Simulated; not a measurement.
# CH2, r2SCAN: a self-consistent calculation at fixed positions

Program: an electronic-structure code (development build), plane waves with its own PAW datasets. The system is an isolated atom, molecule or cluster in a periodic box.

## Input

Lengths are in Å, energies in eV and positions fractional. Keys for the starting density, mixing and convergence are left out.

```yaml
crystal:
  lattice:
    - [9.155123, 0.0, 0.0]
    - [0.0, 8.034872, 0.0]
    - [0.0, 0.0, 8.125668]
  atoms:
    - { symbol: C, position: [0.475669776, 0.531363283, 0.455057953], spin: 2.0 }
    - { symbol: H, position: [0.588526906, 0.508708087, 0.492348104] }
    - { symbol: H, position: [0.411473094, 0.468636717, 0.544942047] }
kpoints:
  mp_grid: { grid: [1, 1, 1], shift: [0.0, 0.0, 0.0] }
magnetization:
  spin_polarized: true
scf:
  occupations: { method: fermi_dirac }
hamiltonian:
  pseudopotentials: { kind: paw }
  xc: r2scan
basis:
  ecutwfc: 500
```

## Result

- Free energy: -279.4335 eV per cell, -93.1445 eV per atom (its zero depends on the PAW datasets)
- Energy extrapolated to zero smearing: -279.4335 eV per cell
- Valence electrons: 6
- k-points at the start of the run: 1
- Spin: collinear
- Total spin moment of the cell: about 2.0 μB

Electrons near each atom are the smooth valence density's integral over a sphere (radii in Å: C 1.06, H 0.66). The spheres may overlap, only waves up to 11 Å⁻¹ are summed, and the values aren't ionic charges. The spin moments are the program's own, from other spheres that don't overlap.

| Atom | Electrons | Spin moment, μB |
|---|---|---|
| C 1 | 3.79 | 0.35 |
| H 2 | 0.86 | 0.01 |
| H 3 | 0.90 | 0.01 |

Long-wave Fourier components of the smooth valence density, as its integral over the cell times exp(-iG·r), in electrons:

| h k l | d, Å | Re | Im |
|---|---|---|---|
| 1 0 0 | 9.155 | -5.34 | -0.59 |
| 0 0 1 | 8.126 | -5.38 | -0.88 |
| 0 1 0 | 8.035 | -5.44 | 0.63 |
| 1 0 1 | 6.077 | 4.79 | 1.33 |
| 1 0 -1 | 6.077 | 4.79 | -0.31 |
| 1 1 0 | 6.039 | 4.84 | -0.07 |
| 1 -1 0 | 6.039 | 4.86 | 1.12 |
| 0 1 1 | 5.713 | 5.09 | 0.22 |
| 0 1 -1 | 5.713 | 4.69 | -1.34 |
| 1 1 1 | 4.847 | -4.53 | -0.70 |
| 1 1 -1 | 4.847 | -4.17 | 0.84 |
| 1 -1 1 | 4.847 | -4.20 | -1.68 |
| 1 -1 -1 | 4.847 | -4.55 | -0.28 |
| 2 0 0 | 4.578 | 3.75 | 0.94 |

This state isn't known to be the ground state.
